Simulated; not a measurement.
# O2Se6Na6P2, PBE: a self-consistent calculation at fixed positions

Program: an electronic-structure code (development build), plane waves with its own PAW datasets. The cell is a known structure type with other elements put in, then strained and with its atoms displaced. It was generated, and needn't be a real material.

## Input

Lengths are in Å, energies in eV and positions fractional. Keys for the starting density, mixing and convergence are left out.

```yaml
crystal:
  lattice:
    - [4.578894, 5.823145, 0.204918]
    - [4.903158, -6.090235, 0.004604]
    - [-0.130692, -0.102918, -5.92753]
  atoms:
    - { symbol: O, position: [0.817861, 0.198965, 0.395702] }
    - { symbol: O, position: [0.180208, 0.799472, 0.892081] }
    - { symbol: Se, position: [0.609253, 0.372276, 0.740156] }
    - { symbol: Se, position: [0.383574, 0.617413, 0.230728] }
    - { symbol: Na, position: [0.314655, 0.073554, 0.748775] }
    - { symbol: Na, position: [0.689718, 0.911012, 0.233345] }
    - { symbol: Na, position: [0.935299, 0.700715, 0.755769] }
    - { symbol: Na, position: [0.065391, 0.298076, 0.226586] }
    - { symbol: Se, position: [0.721675, 0.964557, 0.762344] }
    - { symbol: Se, position: [0.303908, 0.058344, 0.262514] }
    - { symbol: Se, position: [0.04229, 0.305521, 0.784545] }
    - { symbol: Se, position: [0.976742, 0.699553, 0.272917] }
    - { symbol: P, position: [0.786433, 0.208824, 0.665336] }
    - { symbol: P, position: [0.195677, 0.811467, 0.152854] }
    - { symbol: Na, position: [0.3599, 0.634281, 0.727363] }
    - { symbol: Na, position: [0.643884, 0.366055, 0.198684] }
kpoints:
  mp_grid: { grid: [3, 3, 3], shift: [0.0, 0.0, 0.5] }
magnetization:
  spin_polarized: false
scf:
  occupations: { method: fermi_dirac }
  lower_state_search: "off"
hamiltonian:
  pseudopotentials: { kind: paw }
  xc: pbe
basis:
  ecutwfc: 420
```

## Result

- Free energy: -44387.2441 eV per cell, -2774.2028 eV per atom (its zero depends on the PAW datasets)
- Energy extrapolated to zero smearing: -44387.2441 eV per cell
- Valence electrons: 172
- k-points at the start of the run: 14
- Spin: not polarised

Electrons near each atom are the smooth valence density's integral over a sphere (radii in Å: O 0.95, Se 1.40, Na 1.40, P 1.39). The spheres may overlap, only waves up to 11 Å⁻¹ are summed, and the values aren't ionic charges.

| Atom | Electrons |
|---|---|
| O 1 | 5.80 |
| O 2 | 5.92 |
| Se 3 | 15.30 |
| Se 4 | 15.14 |
| Na 5 | 8.32 |
| Na 6 | 8.30 |
| Na 7 | 8.59 |
| Na 8 | 8.45 |
| Se 9 | 15.47 |
| Se 10 | 15.39 |
| Se 11 | 15.48 |
| Se 12 | 15.65 |
| P 13 | 6.85 |
| P 14 | 7.29 |
| Na 15 | 8.28 |
| Na 16 | 8.32 |

Long-wave Fourier components of the smooth valence density, as its integral over the cell times exp(-iG·r), in electrons:

| h k l | d, Å | Re | Im |
|---|---|---|---|
| 0 1 0 | 7.618 | 1.99 | -2.08 |
| 1 0 0 | 7.210 | 4.58 | -1.34 |
| 1 -1 0 | 5.947 | -13.5 | -0.52 |
| 0 0 1 | 5.920 | 5.71 | 0.56 |
| 1 1 0 | 4.732 | 9.33 | 4.11 |
| 1 0 -1 | 4.708 | 18.4 | -8.99 |
| 0 1 -1 | 4.706 | -18.1 | 5.39 |
| 0 1 1 | 4.644 | 14.9 | 6.62 |
| 1 0 1 | 4.454 | -15.8 | -7.59 |
| 1 -1 -1 | 4.273 | 8.76 | 0.19 |
| 1 -1 1 | 4.122 | -7.87 | -0.39 |
| 0 2 0 | 3.809 | -16.4 | -1.26 |
| 1 1 -1 | 3.781 | 5.08 | -4.05 |
| 1 -2 0 | 3.733 | -4.66 | -1.20 |

This state isn't known to be the ground state.
